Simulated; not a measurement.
# Al9Sr5, a composed functional: a self-consistent calculation at fixed positions

Program: an electronic-structure code (development build), plane waves with its own PAW datasets. The cell matches entry 1541202 of the Crystallography Open Database, at 1.016 times its volume per atom.

## Input

Lengths are in Å, energies in eV and positions fractional. Keys for the starting density, mixing and convergence are left out.

```yaml
crystal:
  lattice:
    - [2.95605145, 1.70667864, 11.96628324]
    - [-2.95605145, 1.70667864, 11.96628324]
    - [0.0, -3.41335728, 11.96628324]
  atoms:
    - { symbol: Al, position: [0.124, 0.124, 0.124] }
    - { symbol: Al, position: [0.876, 0.876, 0.876] }
    - { symbol: Al, position: [0.0, 0.0, 0.0] }
    - { symbol: Al, position: [0.237, 0.7234, 0.237] }
    - { symbol: Al, position: [0.237, 0.237, 0.7234] }
    - { symbol: Al, position: [0.7234, 0.237, 0.237] }
    - { symbol: Al, position: [0.763, 0.2766, 0.763] }
    - { symbol: Al, position: [0.2766, 0.763, 0.763] }
    - { symbol: Al, position: [0.763, 0.763, 0.2766] }
    - { symbol: Sr, position: [0.3169, 0.3169, 0.3169] }
    - { symbol: Sr, position: [0.6831, 0.6831, 0.6831] }
    - { symbol: Sr, position: [0.5, 0.5, 0.5] }
    - { symbol: Sr, position: [0.2165, 0.2165, 0.2165] }
    - { symbol: Sr, position: [0.7835, 0.7835, 0.7835] }
kpoints:
  mp_grid: { grid: [4, 4, 4], shift: [0.0, 0.0, 0.0] }
magnetization:
  spin_polarized: false
scf:
  occupations: { method: gaussian, width: 0.0572 }
  lower_state_search: "off"
hamiltonian:
  pseudopotentials: { kind: paw }
  xc: { exchange: r2scan, correlation: pbe }
basis:
  ecutwfc: 500
```

## Result

- Free energy: -22642.0309 eV per cell, -1617.2879 eV per atom (its zero depends on the PAW datasets)
- Energy extrapolated to zero smearing: -22642.0263 eV per cell
- Valence electrons: 77
- k-points at the start of the run: 13
- Spin: not polarised

Electrons near each atom are the smooth valence density's integral over a sphere (radii in Å: Al 1.40, Sr 1.40). The spheres may overlap, only waves up to 11 Å⁻¹ are summed, and the values aren't ionic charges.

| Atom | Electrons |
|---|---|
| Al 1 | 1.99 |
| Al 2 | 1.99 |
| Al 3 | 1.90 |
| Al 4 | 1.95 |
| Al 5 | 1.95 |
| Al 6 | 1.95 |
| Al 7 | 1.95 |
| Al 8 | 1.95 |
| Al 9 | 1.95 |
| Sr 10 | 8.09 |
| Sr 11 | 8.09 |
| Sr 12 | 7.96 |
| Sr 13 | 8.05 |
| Sr 14 | 8.05 |

Long-wave Fourier components of the smooth valence density, as its integral over the cell times exp(-iG·r), in electrons:

| h k l | d, Å | Re | Im |
|---|---|---|---|
| 1 1 1 | 11.966 | 1.74 | 0.00 |
| 2 2 2 | 5.983 | 7.94 | 0.00 |
| 0 0 1 | 5.069 | -5.72 | 0.00 |
| 0 1 0 | 5.069 | -5.72 | 0.00 |
| 1 0 0 | 5.069 | -5.72 | 0.00 |
| 0 1 1 | 4.924 | -10.5 | 0.00 |
| 1 0 1 | 4.924 | -10.5 | 0.00 |
| 1 1 0 | 4.924 | -10.5 | 0.00 |
| 1 1 2 | 4.447 | 9.51 | 0.00 |
| 1 2 1 | 4.447 | 9.51 | 0.00 |
| 2 1 1 | 4.447 | 9.51 | 0.00 |
| 1 2 2 | 4.169 | -5.19 | 0.00 |
| 2 1 2 | 4.169 | -5.19 | 0.00 |
| 2 2 1 | 4.169 | -5.19 | 0.00 |

This state isn't known to be the ground state.
